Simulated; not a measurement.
# FeNi3, a composed functional: a self-consistent calculation at fixed positions

Program: an electronic-structure code (development build), plane waves with its own PAW datasets. The cell is strained, with displaced atoms. It was generated, and needn't be a real material.

## Input

Lengths are in Å, energies in eV and positions fractional. Keys for the starting density, mixing and convergence are left out.

```yaml
crystal:
  lattice:
    - [3.550576, -0.014115, 0.005294]
    - [-0.014115, 3.640251, 0.03987]
    - [0.005294, 0.03987, 3.524551]
  atoms:
    - { symbol: Fe, position: [0.969316, 0.039948, 0.970625], spin: -4.0 }
    - { symbol: Ni, position: [0.008274, 0.49763, 0.494084], spin: -2.0 }
    - { symbol: Ni, position: [0.493242, 0.008674, 0.496368], spin: 2.0 }
    - { symbol: Ni, position: [0.474121, 0.524182, 0.983281], spin: -2.0 }
kpoints:
  mp_grid: { grid: [3, 3, 3], shift: [0, 0, 0] }
magnetization:
  spin_polarized: true
scf:
  occupations: { method: fermi_dirac }
hamiltonian:
  pseudopotentials: { kind: paw }
  xc: { preset: r2scan0, exx: 0.095 }
basis:
  ecutwfc: 500
```

## Result

The hybrid ran on the mesh above. Its free energy and density were then corrected to a 5×5×5 mesh, by adding the change that an r2SCAN run showed between the two meshes.

- Free energy: -22017.5287 eV per cell, -5504.3822 eV per atom (its zero depends on the PAW datasets)
- Valence electrons: 70
- k-points at the start of the run: 14
- Spin: collinear
- Total spin moment of the cell: about -5.7 μB

Electrons near each atom are the smooth valence density's integral over a sphere (radii in Å: Fe 1.40, Ni 1.38). The spheres may overlap, only waves up to 11 Å⁻¹ are summed, and the values aren't ionic charges. The spin moments are the program's own, from other spheres that don't overlap.

| Atom | Electrons | Spin moment, μB |
|---|---|---|
| Fe 1 | 15.72 | -3.31 |
| Ni 2 | 17.97 | -0.68 |
| Ni 3 | 17.96 | -0.67 |
| Ni 4 | 17.95 | -0.66 |

Long-wave Fourier components of the smooth valence density, as its integral over the cell times exp(-iG·r), in electrons:

| h k l | d, Å | Re | Im |
|---|---|---|---|
| 0 1 0 | 3.639 | -2.54 | -1.91 |
| 1 0 0 | 3.550 | -2.34 | -1.39 |
| 0 0 1 | 3.524 | -2.57 | 2.94 |
| 0 1 1 | 2.560 | -2.29 | 0.96 |
| 1 -1 0 | 2.552 | -3.80 | 7.89 |
| 1 1 0 | 2.531 | -2.29 | 0.14 |
| 1 0 1 | 2.505 | -2.58 | 1.44 |
| 0 1 -1 | 2.504 | -2.78 | -0.44 |
| 1 0 -1 | 2.497 | -2.21 | 0.70 |
| 1 -1 -1 | 2.080 | 40.4 | 4.14 |
| 1 1 1 | 2.073 | 40.8 | 2.45 |
| 1 -1 1 | 2.054 | 37.9 | 10.3 |
| 1 1 -1 | 2.039 | 40.0 | -4.20 |
| 0 2 0 | 1.820 | 35.0 | -7.29 |

This state isn't known to be the ground state.
